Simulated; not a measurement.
# PdPt3, LDA with spin-orbit coupling: a self-consistent calculation at fixed positions

Program: an electronic-structure code (development build), plane waves with its own PAW datasets. The cell is a known structure type with other elements put in, then strained and with its atoms displaced. It was generated, and needn't be a real material.

## Input

Lengths are in Å, energies in eV and positions fractional. Keys for the starting density, mixing and convergence are left out.

```yaml
crystal:
  lattice:
    - [3.776873, -0.00177, 0.006917]
    - [-0.00177, 3.774776, 0.007717]
    - [0.006917, 0.007717, 3.79649]
  atoms:
    - { symbol: Pd, position: [0.004342, 0.041391, 0.950736], spin: 1, spin_axis: [0.00182, 0.00203, 1.0] }
    - { symbol: Pt, position: [0.952618, 0.480958, 0.498932] }
    - { symbol: Pt, position: [0.468918, 0.002858, 0.514681] }
    - { symbol: Pt, position: [0.410469, 0.500064, 0.020237] }
kpoints:
  mp_grid: { grid: [5, 5, 5], shift: [0.0, 0.0, 0.5] }
magnetization:
  noncollinear: true
  spin_orbit: true
scf:
  occupations: { method: gaussian, width: 0.0905 }
hamiltonian:
  pseudopotentials: { kind: paw_fr }
  xc: lda
basis:
  ecutwfc: 420
```

## Result

- Free energy: -43679.6046 eV per cell, -10919.9012 eV per atom (its zero depends on the PAW datasets)
- Energy extrapolated to zero smearing: -43679.5920 eV per cell
- Valence electrons: 72
- k-points at the start of the run: 125
- Spin: spinor wavefunctions, with every site's spin moment under 0.01 μB

Electrons near each atom are the smooth valence density's integral over a sphere (radii in Å: Pd 1.40, Pt 1.40). The spheres may overlap, only waves up to 11 Å⁻¹ are summed, and the values aren't ionic charges.

| Atom | Electrons |
|---|---|
| Pd 1 | 18.07 |
| Pt 2 | 17.46 |
| Pt 3 | 17.42 |
| Pt 4 | 17.48 |

Long-wave Fourier components of the smooth valence density, as its integral over the cell times exp(-iG·r), in electrons:

| h k l | d, Å | Re | Im |
|---|---|---|---|
| 0 0 1 | 3.796 | -0.10 | 3.59 |
| 1 0 0 | 3.777 | 2.27 | -5.97 |
| 0 1 0 | 3.775 | 0.25 | -5.24 |
| 1 0 1 | 2.682 | 1.76 | -3.04 |
| 0 1 1 | 2.682 | 0.93 | 4.03 |
| 1 0 -1 | 2.673 | 2.51 | -9.64 |
| 0 1 -1 | 2.671 | -0.74 | -6.52 |
| 1 -1 0 | 2.671 | -0.51 | 3.82 |
| 1 1 0 | 2.669 | -0.06 | -3.45 |
| 1 1 1 | 2.189 | 29.1 | 6.94 |
| 1 -1 -1 | 2.185 | 28.2 | 7.48 |
| 1 -1 1 | 2.184 | 28.3 | 9.63 |
| 1 1 -1 | 2.178 | 26.2 | 4.84 |
| 0 0 2 | 1.898 | 22.5 | 1.50 |

This state isn't known to be the ground state.
